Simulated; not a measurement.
# Cu2Si2Sr, a composed functional: a self-consistent calculation at fixed positions

Program: an electronic-structure code (development build), plane waves with its own PAW datasets. The cell is disordered. It was generated, and needn't be a real material.

## Input

Lengths are in Å, energies in eV and positions fractional. Keys for the starting density, mixing and convergence are left out.

```yaml
crystal:
  lattice:
    - [5.275224, -0.462841, 0.765788]
    - [0.041593, 4.867809, -0.028778]
    - [0.195483, -0.336498, 3.838081]
  atoms:
    - { symbol: Cu, position: [0.713322, 0.490492, 0.419561] }
    - { symbol: Cu, position: [0.940859, 0.093164, 0.604188] }
    - { symbol: Si, position: [0.358075, 0.951023, 0.40552] }
    - { symbol: Si, position: [0.548378, 0.90084, 0.84929] }
    - { symbol: Sr, position: [0.264054, 0.41665, 0.053674] }
kpoints:
  mp_grid: { grid: [4, 4, 5], shift: [0.5, 0.0, 0.5] }
magnetization:
  spin_polarized: false
scf:
  occupations: { method: fermi_dirac }
  lower_state_search: "off"
hamiltonian:
  pseudopotentials: { kind: paw }
  xc: { exchange: pbe, correlation: lda }
basis:
  ecutwfc: 420
```

## Result

- Free energy: -18199.5782 eV per cell, -3639.9156 eV per atom (its zero depends on the PAW datasets)
- Energy extrapolated to zero smearing: -18199.5329 eV per cell
- Valence electrons: 56
- k-points at the start of the run: 40
- Spin: not polarised

Electrons near each atom are the smooth valence density's integral over a sphere (radii in Å: Cu 1.40, Si 1.40, Sr 1.40). The spheres may overlap, only waves up to 11 Å⁻¹ are summed, and the values aren't ionic charges.

| Atom | Electrons |
|---|---|
| Cu 1 | 18.36 |
| Cu 2 | 18.66 |
| Si 3 | 3.78 |
| Si 4 | 3.80 |
| Sr 5 | 8.27 |

Long-wave Fourier components of the smooth valence density, as its integral over the cell times exp(-iG·r), in electrons:

| h k l | d, Å | Re | Im |
|---|---|---|---|
| 1 0 0 | 5.232 | 7.23 | 14.4 |
| 0 1 0 | 4.838 | -4.47 | -11.8 |
| 0 0 1 | 3.768 | -21.5 | 0.54 |
| 1 -1 0 | 3.667 | 12.6 | 2.42 |
| 1 1 0 | 3.447 | 15.2 | -15.2 |
| 1 0 1 | 3.385 | -7.84 | -11.3 |
| 0 1 -1 | 3.093 | -4.53 | -11.1 |
| 1 -1 1 | 2.930 | -19.8 | 10.6 |
| 0 1 1 | 2.865 | 2.48 | 20.6 |
| 1 0 -1 | 2.810 | -9.49 | -28.7 |
| 1 1 1 | 2.640 | -19.4 | 24.0 |
| 2 0 0 | 2.616 | -5.58 | 4.20 |
| 1 1 -1 | 2.457 | -11.5 | 10.4 |
| 0 2 0 | 2.419 | 20.2 | -6.78 |

This state isn't known to be the ground state.
